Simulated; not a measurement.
# CdNa4P2, PBEsol: a self-consistent calculation at fixed positions

Program: an electronic-structure code (development build), plane waves with its own PAW datasets. The cell is a known structure type with other elements put in, at an estimated volume, with no exact symmetry. It was generated, and needn't be a real material.

## Input

Lengths are in Å, energies in eV and positions fractional. Keys for the starting density, mixing and convergence are left out.

```yaml
crystal:
  lattice:
    - [2.78627068, 4.96285094, -0.16650045]
    - [-2.88010599, 5.01702712, -0.08532252]
    - [-2.9773552, 1.46020349, 9.05219092]
  atoms:
    - { symbol: Cd, position: [0.990645, 0.992401, 0.005953] }
    - { symbol: Na, position: [0.348695, 0.222358, 0.180323] }
    - { symbol: Na, position: [0.610024, 0.791001, 0.826517] }
    - { symbol: P, position: [0.107077, 0.799885, 0.258225] }
    - { symbol: P, position: [0.931386, 0.192665, 0.734548] }
    - { symbol: Na, position: [0.227422, 0.565075, 0.619699] }
    - { symbol: Na, position: [0.807341, 0.391407, 0.377678] }
kpoints:
  mp_grid: { grid: [4, 4, 2], shift: [0.5, 0.5, 0.0] }
magnetization:
  spin_polarized: false
scf:
  occupations: { method: fermi_dirac }
  lower_state_search: "off"
hamiltonian:
  pseudopotentials: { kind: paw }
  xc: pbesol
basis:
  ecutwfc: 420
```

## Result

- Free energy: -15568.3562 eV per cell, -2224.0509 eV per atom (its zero depends on the PAW datasets)
- Energy extrapolated to zero smearing: -15568.3505 eV per cell
- Valence electrons: 66
- k-points at the start of the run: 16
- Spin: not polarised

Electrons near each atom are the smooth valence density's integral over a sphere (radii in Å: Cd 1.40, Na 1.40, P 1.39). The spheres may overlap, only waves up to 11 Å⁻¹ are summed, and the values aren't ionic charges.

| Atom | Electrons |
|---|---|
| Cd 1 | 18.90 |
| Na 2 | 8.15 |
| Na 3 | 8.14 |
| P 4 | 4.34 |
| P 5 | 4.19 |
| Na 6 | 8.13 |
| Na 7 | 8.13 |

Long-wave Fourier components of the smooth valence density, as its integral over the cell times exp(-iG·r), in electrons:

| h k l | d, Å | Re | Im |
|---|---|---|---|
| 0 0 1 | 9.042 | 13.5 | -0.95 |
| 1 1 0 | 4.947 | 13.8 | 0.21 |
| 0 1 1 | 4.886 | 15.6 | 1.82 |
| 1 0 0 | 4.764 | 16.2 | -1.50 |
| 1 0 -1 | 4.669 | 12.3 | 3.43 |
| 0 1 0 | 4.664 | 9.30 | -1.04 |
| 1 1 1 | 4.603 | 8.41 | 0.43 |
| 0 0 2 | 4.521 | 1.08 | -1.14 |
| 1 1 -1 | 4.118 | 5.90 | 1.57 |
| 0 1 2 | 4.008 | 6.66 | 1.56 |
| 1 0 1 | 3.871 | 5.46 | -1.60 |
| 1 0 -2 | 3.723 | 38.1 | 3.52 |
| 0 1 -1 | 3.663 | 37.6 | 2.78 |
| 1 1 2 | 3.580 | 37.4 | 1.87 |

This state isn't known to be the ground state.
